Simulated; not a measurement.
# Se8Mg2Sc4, r2SCAN: a self-consistent calculation at fixed positions

Program: an electronic-structure code (development build), plane waves with its own PAW datasets. The cell is a known structure type with other elements put in, then strained and with its atoms displaced. It was generated, and needn't be a real material.

## Input

Lengths are in Å, energies in eV and positions fractional. Keys for the starting density, mixing and convergence are left out.

```yaml
crystal:
  lattice:
    - [0.01023, 5.716913, 5.808025]
    - [5.728562, -0.024152, 5.842407]
    - [5.617714, 5.640447, 0.086695]
  atoms:
    - { symbol: Se, position: [0.384195, 0.372624, 0.386991] }
    - { symbol: Se, position: [0.399487, 0.872756, 0.853624] }
    - { symbol: Se, position: [0.379936, 0.387149, 0.854507] }
    - { symbol: Se, position: [0.872656, 0.390464, 0.859182] }
    - { symbol: Se, position: [0.853925, 0.384367, 0.373393] }
    - { symbol: Se, position: [0.860025, 0.870137, 0.85667] }
    - { symbol: Se, position: [0.382574, 0.851056, 0.378638] }
    - { symbol: Se, position: [0.875712, 0.862434, 0.400326] }
    - { symbol: Mg, position: [0.001368, 0.997212, 0.004331] }
    - { symbol: Mg, position: [0.254573, 0.252863, 0.245029] }
    - { symbol: Sc, position: [0.614555, 0.624627, 0.640214] }
    - { symbol: Sc, position: [0.122754, 0.625885, 0.622432] }
    - { symbol: Sc, position: [0.62317, 0.630078, 0.125899] }
    - { symbol: Sc, position: [0.625146, 0.130475, 0.62582] }
kpoints:
  mp_grid: { grid: [3, 3, 3], shift: [0.5, 0.5, 0.0] }
magnetization:
  spin_polarized: false
scf:
  occupations: { method: cold, width: 0.1525 }
  lower_state_search: "off"
hamiltonian:
  pseudopotentials: { kind: paw }
  xc: r2scan
basis:
  ecutwfc: 500
```

## Result

- Free energy: -56265.4065 eV per cell, -4018.9576 eV per atom (its zero depends on the PAW datasets)
- Energy extrapolated to zero smearing: -56265.4065 eV per cell
- Valence electrons: 192
- k-points at the start of the run: 14
- Spin: not polarised

Electrons near each atom are the smooth valence density's integral over a sphere (radii in Å: Se 1.40, Mg 1.40, Sc 1.40). The spheres may overlap, only waves up to 11 Å⁻¹ are summed, and the values aren't ionic charges.

| Atom | Electrons |
|---|---|
| Se 1 | 15.14 |
| Se 2 | 15.16 |
| Se 3 | 15.17 |
| Se 4 | 15.12 |
| Se 5 | 15.13 |
| Se 6 | 15.16 |
| Se 7 | 15.14 |
| Se 8 | 15.16 |
| Mg 9 | 8.83 |
| Mg 10 | 8.88 |
| Sc 11 | 9.33 |
| Sc 12 | 9.34 |
| Sc 13 | 9.30 |
| Sc 14 | 9.34 |

Long-wave Fourier components of the smooth valence density, as its integral over the cell times exp(-iG·r), in electrons:

| h k l | d, Å | Re | Im |
|---|---|---|---|
| 0 1 0 | 6.662 | -9.70 | 9.56 |
| 1 1 1 | 6.623 | -10.4 | -11.1 |
| 1 0 0 | 6.609 | -10.4 | 9.35 |
| 0 0 1 | 6.491 | -11.1 | 11.9 |
| 1 1 0 | 5.781 | -0.68 | 0.55 |
| 1 0 1 | 5.690 | -1.54 | -0.50 |
| 0 1 1 | 5.666 | -1.23 | -0.35 |
| 1 2 1 | 4.090 | 16.5 | -4.21 |
| 2 1 1 | 4.074 | 16.9 | -4.75 |
| 1 -1 0 | 4.051 | 16.2 | 0.32 |
| 0 1 -1 | 4.036 | 16.4 | -1.51 |
| 1 0 -1 | 4.004 | 16.3 | 1.52 |
| 1 1 2 | 3.980 | 16.8 | 5.16 |
| 2 2 1 | 3.498 | 16.5 | -15.9 |

This state isn't known to be the ground state.
